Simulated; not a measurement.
# Sc4Ge4Au4, a composed functional: a self-consistent calculation at fixed positions

Program: an electronic-structure code (development build), plane waves with its own PAW datasets. The cell is strained, with displaced atoms. It was generated, and needn't be a real material.

## Input

Lengths are in Å, energies in eV and positions fractional. Keys for the starting density, mixing and convergence are left out.

```yaml
crystal:
  lattice:
    - [6.330958, 3.900376, 0.108527]
    - [-2.094303, 3.872635, 0.034392]
    - [2.177228, 3.983617, 6.773604]
  atoms:
    - { symbol: Sc, position: [0.519911, 0.590138, 0.970314] }
    - { symbol: Sc, position: [0.004201, 0.937616, 0.019169] }
    - { symbol: Sc, position: [0.264044, 0.314713, 0.503089] }
    - { symbol: Sc, position: [0.807716, 0.749828, 0.462658] }
    - { symbol: Ge, position: [0.967628, 0.36844, 0.297426] }
    - { symbol: Ge, position: [0.495874, 0.886338, 0.272991] }
    - { symbol: Ge, position: [0.472013, 0.128947, 0.775637] }
    - { symbol: Ge, position: [0.932053, 0.614181, 0.823997] }
    - { symbol: Au, position: [0.281621, 0.722232, 0.713186] }
    - { symbol: Au, position: [0.828088, 0.169796, 0.709237] }
    - { symbol: Au, position: [0.171716, 0.883512, 0.251159] }
    - { symbol: Au, position: [0.743847, 0.434528, 0.225979] }
kpoints:
  mp_grid: { grid: [3, 4, 3], shift: [0.5, 0.5, 0.5] }
magnetization:
  spin_polarized: false
scf:
  occupations: { method: fermi_dirac, width: 0.0589 }
  lower_state_search: "off"
hamiltonian:
  pseudopotentials: { kind: paw }
  xc: { exchange: b88, correlation: lyp }
basis:
  ecutwfc: 420
```

## Result

- Free energy: -78492.9720 eV per cell, -6541.0810 eV per atom (its zero depends on the PAW datasets)
- Energy extrapolated to zero smearing: -78492.9549 eV per cell
- Valence electrons: 176
- k-points at the start of the run: 18
- Spin: not polarised

Electrons near each atom are the smooth valence density's integral over a sphere (radii in Å: Sc 1.40, Ge 1.40, Au 1.40). The spheres may overlap, only waves up to 11 Å⁻¹ are summed, and the values aren't ionic charges.

| Atom | Electrons |
|---|---|
| Sc 1 | 9.63 |
| Sc 2 | 9.82 |
| Sc 3 | 9.61 |
| Sc 4 | 10.01 |
| Ge 5 | 14.25 |
| Ge 6 | 13.11 |
| Ge 7 | 13.17 |
| Ge 8 | 13.39 |
| Au 9 | 18.10 |
| Au 10 | 18.13 |
| Au 11 | 18.25 |
| Au 12 | 18.52 |

Long-wave Fourier components of the smooth valence density, as the integral over the cell of the density times exp(-iG·r), in electrons:

| h k l | d, Å | Re | Im |
|---|---|---|---|
| 0 0 1 | 6.699 | -3.61 | -3.00 |
| 1 0 1 | 6.573 | 2.79 | -2.25 |
| 1 0 0 | 6.415 | 13.4 | 5.97 |
| 0 1 1 | 4.195 | 3.90 | 12.7 |
| 0 1 0 | 4.158 | -0.29 | 11.9 |
| 1 1 1 | 3.878 | -23.8 | 1.22 |
| 1 0 2 | 3.876 | -5.30 | -0.08 |
| 1 0 -1 | 3.779 | -6.02 | 11.2 |
| 2 0 1 | 3.711 | -3.30 | -10.5 |
| 1 -1 0 | 3.692 | -28.6 | -15.5 |
| 1 1 2 | 3.398 | -14.9 | -5.91 |
| 0 0 2 | 3.350 | -55.7 | 8.54 |
| 1 1 0 | 3.316 | 11.2 | -18.9 |
| 2 0 2 | 3.287 | 2.31 | 17.1 |

This state isn't known to be the ground state.
